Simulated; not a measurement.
# VPbO3, PBE0: a self-consistent calculation at fixed positions

Program: an electronic-structure code (development build), plane waves with its own PAW datasets. The cell is strained, with displaced atoms. It was generated, and needn't be a real material.

## Input

Lengths are in Å, energies in eV and positions fractional. Keys for the starting density, mixing and convergence are left out.

```yaml
crystal:
  lattice:
    - [3.71983, 9.8e-05, -0.000644]
    - [9.8e-05, 3.718326, 0.003059]
    - [-0.000791, 0.003759, 4.570764]
  atoms:
    - { symbol: V, position: [0.005569, 0.983564, 0.983465] }
    - { symbol: Pb, position: [0.483894, 0.515531, 0.563287] }
    - { symbol: O, position: [0.495359, 0.000148, 0.866529] }
    - { symbol: O, position: [0.02172, 0.525847, 0.871601] }
    - { symbol: O, position: [0.018219, 0.005914, 0.346142] }
kpoints:
  mp_grid: { grid: [3, 3, 3], shift: [0, 0, 0] }
magnetization:
  spin_polarized: false
scf:
  occupations: { method: fermi_dirac }
hamiltonian:
  pseudopotentials: { kind: paw }
  xc: pbe0
basis:
  ecutwfc: 420
```

## Result

The hybrid ran on the mesh above. Its free energy and density were then corrected to a 5×5×4 mesh, by adding the change that a PBE run showed between the two meshes.

- Free energy: -16521.1898 eV per cell, -3304.2380 eV per atom (its zero depends on the PAW datasets)
- Valence electrons: 45
- k-points at the start of the run: 14
- Spin: not polarised

Electrons near each atom are the smooth valence density's integral over a sphere (radii in Å: V 1.40, Pb 1.40, O 0.95). The spheres may overlap, only waves up to 11 Å⁻¹ are summed, and the values aren't ionic charges.

| Atom | Electrons |
|---|---|
| V 1 | 13.91 |
| Pb 2 | 12.00 |
| O 3 | 5.81 |
| O 4 | 5.84 |
| O 5 | 5.76 |

Long-wave Fourier components of the smooth valence density, as its integral over the cell times exp(-iG·r), in electrons:

| h k l | d, Å | Re | Im |
|---|---|---|---|
| 0 0 1 | 4.571 | 5.06 | 8.39 |
| 1 0 0 | 3.720 | 5.22 | -2.62 |
| 0 1 0 | 3.718 | 5.33 | 2.47 |
| 0 1 1 | 2.887 | 11.0 | -4.65 |
| 1 0 -1 | 2.886 | 11.8 | 5.80 |
| 1 0 1 | 2.885 | 12.6 | -5.52 |
| 0 1 -1 | 2.882 | 13.0 | 6.17 |
| 1 1 0 | 2.630 | 9.79 | 1.01 |
| 1 -1 0 | 2.630 | 9.46 | -0.35 |
| 0 0 2 | 2.285 | 8.48 | 8.17 |
| 1 -1 -1 | 2.281 | -4.97 | 3.76 |
| 1 1 1 | 2.280 | -6.48 | -4.01 |
| 1 1 -1 | 2.279 | -4.05 | 6.82 |
| 1 -1 1 | 2.278 | -5.70 | -7.44 |

This state isn't known to be the ground state.
